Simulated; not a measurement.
# SmCo2B2, r2SCAN: a self-consistent calculation at fixed positions

Program: an electronic-structure code (development build), plane waves with its own PAW datasets. The cell is a known structure type with other elements put in, at an estimated volume. It was generated, and needn't be a real material.

## Input

Lengths are in Å, energies in eV and positions fractional. Keys for the starting density, mixing and convergence are left out.

```yaml
crystal:
  lattice:
    - [0.0, 3.67653696, 0.0]
    - [3.67653696, 0.0, 0.0]
    - [1.83826798, 1.83826798, -4.50373445]
  atoms:
    - { symbol: Sm, position: [0.0, 0.0, 0.0] }
    - { symbol: Co, position: [0.75, 0.25, 0.5] }
    - { symbol: Co, position: [0.25, 0.75, 0.5] }
    - { symbol: B, position: [0.375, 0.375, 0.25] }
    - { symbol: B, position: [0.625, 0.625, 0.75] }
kpoints:
  mp_grid: { grid: [5, 5, 4], shift: [0.0, 0.0, 0.5] }
magnetization:
  spin_polarized: false
scf:
  occupations: { method: fermi_dirac, width: 0.0418 }
  lower_state_search: standard
hamiltonian:
  pseudopotentials: { kind: paw }
  xc: r2scan
basis:
  ecutwfc: 500
```

## Result

- Free energy: -18830.7585 eV per cell, -3766.1517 eV per atom (its zero depends on the PAW datasets)
- Energy extrapolated to zero smearing: -18830.7429 eV per cell
- Valence electrons: 56
- k-points at the start of the run: 50 (the crystal's symmetry wasn't imposed)
- Spin: not polarised

Electrons near each atom are the smooth valence density's integral over a sphere (radii in Å: Sm 1.40, Co 1.39, B 1.15). The spheres may overlap, only waves up to 11 Å⁻¹ are summed, and the values aren't ionic charges.

| Atom | Electrons |
|---|---|
| Sm 1 | 13.77 |
| Co 2 | 17.15 |
| Co 3 | 17.15 |
| B 4 | 2.76 |
| B 5 | 2.76 |

Long-wave Fourier components of the smooth valence density, as its integral over the cell times exp(-iG·r), in electrons:

| h k l | d, Å | Re | Im |
|---|---|---|---|
| 0 0 1 | 4.504 | -17.8 | 0.00 |
| 0 1 0 | 3.404 | 7.40 | 0.00 |
| 1 0 0 | 3.404 | 7.40 | 0.00 |
| 0 1 1 | 3.404 | 7.40 | 0.00 |
| 1 0 1 | 3.404 | 7.40 | 0.00 |
| 1 -1 0 | 2.600 | -13.8 | 0.00 |
| 1 1 1 | 2.600 | -13.8 | 0.00 |
| 0 1 -1 | 2.325 | 7.52 | 0.00 |
| 1 0 -1 | 2.325 | 7.53 | 0.00 |
| 0 1 2 | 2.325 | 7.51 | 0.00 |
| 1 0 2 | 2.325 | 7.53 | 0.00 |
| 0 0 2 | 2.252 | 25.5 | 0.00 |
| 1 1 0 | 2.252 | 27.1 | 0.00 |
| 1 -1 1 | 2.252 | 27.1 | 0.00 |

This state isn't known to be the ground state.
